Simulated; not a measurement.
# Tl2W2O8, r2SCAN: a self-consistent calculation at fixed positions

Program: an electronic-structure code (development build), plane waves with its own PAW datasets. The cell is a known structure type with other elements put in, at an estimated volume. It was generated, and needn't be a real material.

## Input

Lengths are in Å, energies in eV and positions fractional. Keys for the starting density, mixing and convergence are left out.

```yaml
crystal:
  lattice:
    - [0.0, 5.45653898, 0.0]
    - [5.45653898, 0.0, 0.0]
    - [2.72826898, 2.72826898, -6.03747247]
  atoms:
    - { symbol: Tl, position: [0.5, 0.5, 0.0] }
    - { symbol: Tl, position: [0.25, 0.75, 0.5] }
    - { symbol: W, position: [0.0, 0.0, 0.0] }
    - { symbol: W, position: [0.75, 0.25, 0.5] }
    - { symbol: O, position: [0.1843, 0.3343, 0.8588] }
    - { symbol: O, position: [0.0843, 0.2069, 0.3588] }
    - { symbol: O, position: [0.9569, 0.8069, 0.8588] }
    - { symbol: O, position: [0.5569, 0.4343, 0.3588] }
    - { symbol: O, position: [0.5657, 0.9157, 0.6412] }
    - { symbol: O, position: [0.6657, 0.0431, 0.1412] }
    - { symbol: O, position: [0.7931, 0.4431, 0.6412] }
    - { symbol: O, position: [0.1931, 0.8157, 0.1412] }
kpoints:
  mp_grid: { grid: [4, 4, 3], shift: [0.5, 0.5, 0.0] }
magnetization:
  spin_polarized: false
scf:
  occupations: { method: fermi_dirac }
  lower_state_search: "off"
hamiltonian:
  pseudopotentials: { kind: paw }
  xc: r2scan
basis:
  ecutwfc: 500
```

## Result

- Free energy: -48259.7179 eV per cell, -4021.6432 eV per atom (its zero depends on the PAW datasets)
- Energy extrapolated to zero smearing: -48259.6775 eV per cell
- Valence electrons: 102
- k-points at the start of the run: 24
- Spin: not polarised

Electrons near each atom are the smooth valence density's integral over a sphere (radii in Å: Tl 1.40, W 1.40, O 0.95). The spheres may overlap, only waves up to 11 Å⁻¹ are summed, and the values aren't ionic charges.

| Atom | Electrons |
|---|---|
| Tl 1 | 10.99 |
| Tl 2 | 10.99 |
| W 3 | 14.02 |
| W 4 | 14.02 |
| O 5 | 5.74 |
| O 6 | 5.74 |
| O 7 | 5.74 |
| O 8 | 5.74 |
| O 9 | 5.74 |
| O 10 | 5.74 |
| O 11 | 5.74 |
| O 12 | 5.74 |

Long-wave Fourier components of the smooth valence density, as its integral over the cell times exp(-iG·r), in electrons:

| h k l | d, Å | Re | Im |
|---|---|---|---|
| 0 1 0 | 4.972 | 3.17 | -3.17 |
| 0 1 1 | 4.972 | 3.17 | 3.17 |
| 1 0 0 | 4.972 | 3.17 | 3.17 |
| 1 0 1 | 4.972 | 3.17 | -3.17 |
| 1 1 0 | 3.251 | 28.8 | 0.00 |
| 1 -1 1 | 3.251 | 28.8 | 0.00 |
| 1 -1 -1 | 3.251 | 28.8 | 0.00 |
| 1 1 2 | 3.251 | 28.8 | 0.00 |
| 0 1 -1 | 3.239 | 9.51 | 9.51 |
| 1 0 -1 | 3.239 | 9.51 | -9.51 |
| 0 1 2 | 3.239 | 9.51 | -9.51 |
| 1 0 2 | 3.239 | 9.51 | 9.51 |
| 0 0 2 | 3.019 | 21.1 | 0.00 |
| 0 2 1 | 2.728 | 11.1 | 0.00 |

This state isn't known to be the ground state.
